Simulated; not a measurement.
# CdSnNa2S4, r2SCAN: a self-consistent calculation at fixed positions

Program: an electronic-structure code (development build), plane waves with its own PAW datasets. The cell is strained, with displaced atoms. It was generated, and needn't be a real material.

## Input

Lengths are in Å, energies in eV and positions fractional. Keys for the starting density, mixing and convergence are left out.

```yaml
crystal:
  lattice:
    - [4.58847, 4.68987, -0.010585]
    - [4.610777, -4.711846, 0.033292]
    - [4.595222, 0.010772, -4.621701]
  atoms:
    - { symbol: Cd, position: [0.040917, 0.989103, 0.469361] }
    - { symbol: Sn, position: [0.271102, 0.701187, 0.012234] }
    - { symbol: Na, position: [0.812111, 0.24313, 0.968874] }
    - { symbol: Na, position: [0.587573, 0.499998, 0.432973] }
    - { symbol: S, position: [0.652748, 0.880161, 0.93429] }
    - { symbol: S, position: [0.101524, 0.330548, 0.039906] }
    - { symbol: S, position: [0.317056, 0.053911, 0.61131] }
    - { symbol: S, position: [0.942354, 0.675679, 0.458114] }
kpoints:
  mp_grid: { grid: [4, 4, 4], shift: [0.5, 0.5, 0.5] }
magnetization:
  spin_polarized: false
scf:
  occupations: { method: fermi_dirac, width: 0.0282 }
  lower_state_search: "off"
hamiltonian:
  pseudopotentials: { kind: paw }
  xc: r2scan
basis:
  ecutwfc: 500
```

## Result

- Free energy: -20913.2011 eV per cell, -2614.1501 eV per atom (its zero depends on the PAW datasets)
- Energy extrapolated to zero smearing: -20913.2011 eV per cell
- Valence electrons: 76
- k-points at the start of the run: 32
- Spin: not polarised

Electrons near each atom are the smooth valence density's integral over a sphere (radii in Å: Cd 1.40, Sn 1.40, Na 1.40, S 1.32). The spheres may overlap, only waves up to 11 Å⁻¹ are summed, and the values aren't ionic charges.

| Atom | Electrons |
|---|---|
| Cd 1 | 19.05 |
| Sn 2 | 12.23 |
| Na 3 | 8.41 |
| Na 4 | 8.26 |
| S 5 | 5.36 |
| S 6 | 5.38 |
| S 7 | 5.40 |
| S 8 | 5.51 |

Long-wave Fourier components of the smooth valence density, as the integral over the cell of the density times exp(-iG·r), in electrons:

| h k l | d, Å | Re | Im |
|---|---|---|---|
| 0 1 0 | 5.394 | 9.85 | 5.86 |
| 1 0 1 | 5.364 | -10.8 | -5.15 |
| 0 1 1 | 5.348 | -10.8 | 3.54 |
| 1 0 0 | 5.343 | 15.1 | -5.73 |
| 1 -1 0 | 4.701 | 5.95 | -1.68 |
| 0 0 1 | 4.633 | -4.55 | -3.23 |
| 1 1 1 | 4.600 | -6.47 | -2.42 |
| 1 -1 1 | 3.315 | -33.1 | 19.9 |
| 0 2 1 | 3.295 | -35.4 | -1.91 |
| 1 -1 -1 | 3.284 | -29.3 | 30.9 |
| 2 0 1 | 3.280 | -34.0 | 3.71 |
| 1 1 0 | 3.270 | 24.5 | -7.92 |
| 1 1 2 | 3.259 | 24.8 | 6.05 |
| 1 -2 0 | 2.837 | 6.84 | -2.21 |

This state isn't known to be the ground state.
